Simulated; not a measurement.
# Mg4F2, PBE: a self-consistent calculation at fixed positions

Program: an electronic-structure code (development build), plane waves with its own PAW datasets. The cell is a known structure type with other elements put in, at an estimated volume. It was generated, and needn't be a real material.

## Input

Lengths are in Å, energies in eV and positions fractional. Keys for the starting density, mixing and convergence are left out.

```yaml
crystal:
  lattice:
    - [3.0173, 0.0, 0.0]
    - [0.0, 3.0173, 0.0]
    - [0.0, 0.0, 8.789953]
  atoms:
    - { symbol: Mg, position: [0.25, 0.25, 0.7553] }
    - { symbol: Mg, position: [0.75, 0.75, 0.2447] }
    - { symbol: F, position: [0.25, 0.25, 0.3665] }
    - { symbol: F, position: [0.75, 0.75, 0.6335] }
    - { symbol: Mg, position: [0.25, 0.25, 0.0776] }
    - { symbol: Mg, position: [0.75, 0.75, 0.9224] }
kpoints:
  mp_grid: { grid: [6, 6, 2], shift: [0.5, 0.5, 0.0] }
magnetization:
  spin_polarized: false
scf:
  occupations: { method: methfessel_paxton, width: 0.2938 }
  lower_state_search: "off"
hamiltonian:
  pseudopotentials: { kind: paw }
  xc: pbe
basis:
  ecutwfc: 420
```

## Result

- Free energy: -9310.5480 eV per cell, -1551.7580 eV per atom (its zero depends on the PAW datasets)
- Energy extrapolated to zero smearing: -9310.5401 eV per cell
- Valence electrons: 54
- k-points at the start of the run: 12
- Spin: not polarised

Electrons near each atom are the smooth valence density's integral over a sphere (radii in Å: Mg 1.40, F 0.96). The spheres may overlap, only waves up to 11 Å⁻¹ are summed, and the values aren't ionic charges.

| Atom | Electrons |
|---|---|
| Mg 1 | 9.18 |
| Mg 2 | 9.18 |
| F 3 | 6.65 |
| F 4 | 6.65 |
| Mg 5 | 9.63 |
| Mg 6 | 9.63 |

Long-wave Fourier components of the smooth valence density, as its integral over the cell times exp(-iG·r), in electrons:

| h k l | d, Å | Re | Im |
|---|---|---|---|
| 0 0 1 | 8.790 | 8.31 | 0.00 |
| 0 0 2 | 4.395 | -8.18 | 0.00 |
| 0 0 3 | 2.930 | 8.43 | 0.00 |
| 0 1 1 | 2.854 | -0.59 | 0.00 |
| 0 1 -1 | 2.854 | 0.59 | 0.00 |
| 1 0 1 | 2.854 | -0.59 | 0.00 |
| 1 0 -1 | 2.854 | 0.59 | 0.00 |
| 0 0 4 | 2.197 | -1.18 | 0.00 |
| 1 1 0 | 2.134 | -32.2 | 0.00 |
| 1 -1 0 | 2.134 | 32.2 | 0.00 |
| 0 1 3 | 2.102 | -28.4 | 0.00 |
| 0 1 -3 | 2.102 | 28.4 | 0.00 |
| 1 0 3 | 2.102 | -28.4 | 0.00 |
| 1 0 -3 | 2.102 | 28.4 | 0.00 |

This state isn't known to be the ground state.
